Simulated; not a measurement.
# Fe2AlB2, ωPBEh: a self-consistent calculation at fixed positions

Program: an electronic-structure code (development build), plane waves with its own PAW datasets. The cell is strained, with displaced atoms. It was generated, and needn't be a real material.

## Input

Lengths are in Å, energies in eV and positions fractional. Keys for the starting density, mixing and convergence are left out.

```yaml
crystal:
  lattice:
    - [2.90731, -0.009338, 0.032892]
    - [1.471232, -5.777609, 0.015341]
    - [-0.032156, -0.000574, -2.81465]
  atoms:
    - { symbol: Fe, position: [0.132548, 0.716277, 0.957354], spin: 4.0 }
    - { symbol: Fe, position: [0.817664, 0.288946, 0.994907], spin: -4.0 }
    - { symbol: Al, position: [0.51156, 0.995448, 0.485306], spin: 0.0 }
    - { symbol: B, position: [0.725927, 0.578868, 0.521903], spin: 0.0 }
    - { symbol: B, position: [0.309456, 0.397064, 0.441036], spin: 0.0 }
kpoints:
  mp_grid: { grid: [6, 3, 6], shift: [0, 0, 0] }
magnetization:
  spin_polarized: true
scf:
  occupations: { method: gaussian, width: 0.1309 }
hamiltonian:
  pseudopotentials: { kind: paw }
  xc: wpbeh
basis:
  ecutwfc: 420
```

## Result

- Free energy: -9810.2600 eV per cell, -1962.0520 eV per atom (its zero depends on the PAW datasets)
- Energy extrapolated to zero smearing: -9810.2571 eV per cell
- Valence electrons: 41
- k-points at the start of the run: 56
- Spin: collinear
- Total spin moment of the cell: about 3.3 μB

Electrons near each atom are the smooth valence density's integral over a sphere (radii in Å: Fe 1.40, Al 1.40, B 1.15). The spheres may overlap, only waves up to 11 Å⁻¹ are summed, and the values aren't ionic charges. The spin moments are the program's own, from other spheres that don't overlap.

| Atom | Electrons | Spin moment, μB |
|---|---|---|
| Fe 1 | 16.30 | 1.89 |
| Fe 2 | 16.50 | 1.76 |
| Al 3 | 2.52 | -0.06 |
| B 4 | 3.30 | -0.06 |
| B 5 | 3.36 | -0.05 |

Long-wave Fourier components of the smooth valence density, as its integral over the cell times exp(-iG·r), in electrons:

| h k l | d, Å | Re | Im |
|---|---|---|---|
| 0 1 0 | 5.773 | -8.64 | -0.14 |
| 0 2 0 | 2.886 | -18.7 | 0.88 |
| 1 1 0 | 2.823 | 14.0 | 2.23 |
| 1 0 0 | 2.815 | 11.0 | 2.03 |
| 0 0 1 | 2.814 | 18.9 | 2.98 |
| 0 1 1 | 2.530 | -5.77 | -0.70 |
| 0 1 -1 | 2.529 | -0.39 | 0.30 |
| 1 2 0 | 2.326 | -15.2 | -2.01 |
| 1 -1 0 | 2.312 | -16.5 | -3.35 |
| 0 2 1 | 2.015 | -14.0 | -1.67 |
| 1 1 -1 | 2.015 | 12.9 | -0.12 |
| 0 2 -1 | 2.014 | -16.2 | 2.85 |
| 1 0 -1 | 2.012 | 7.87 | -0.05 |
| 1 1 1 | 1.972 | 9.82 | 2.82 |

This state isn't known to be the ground state.
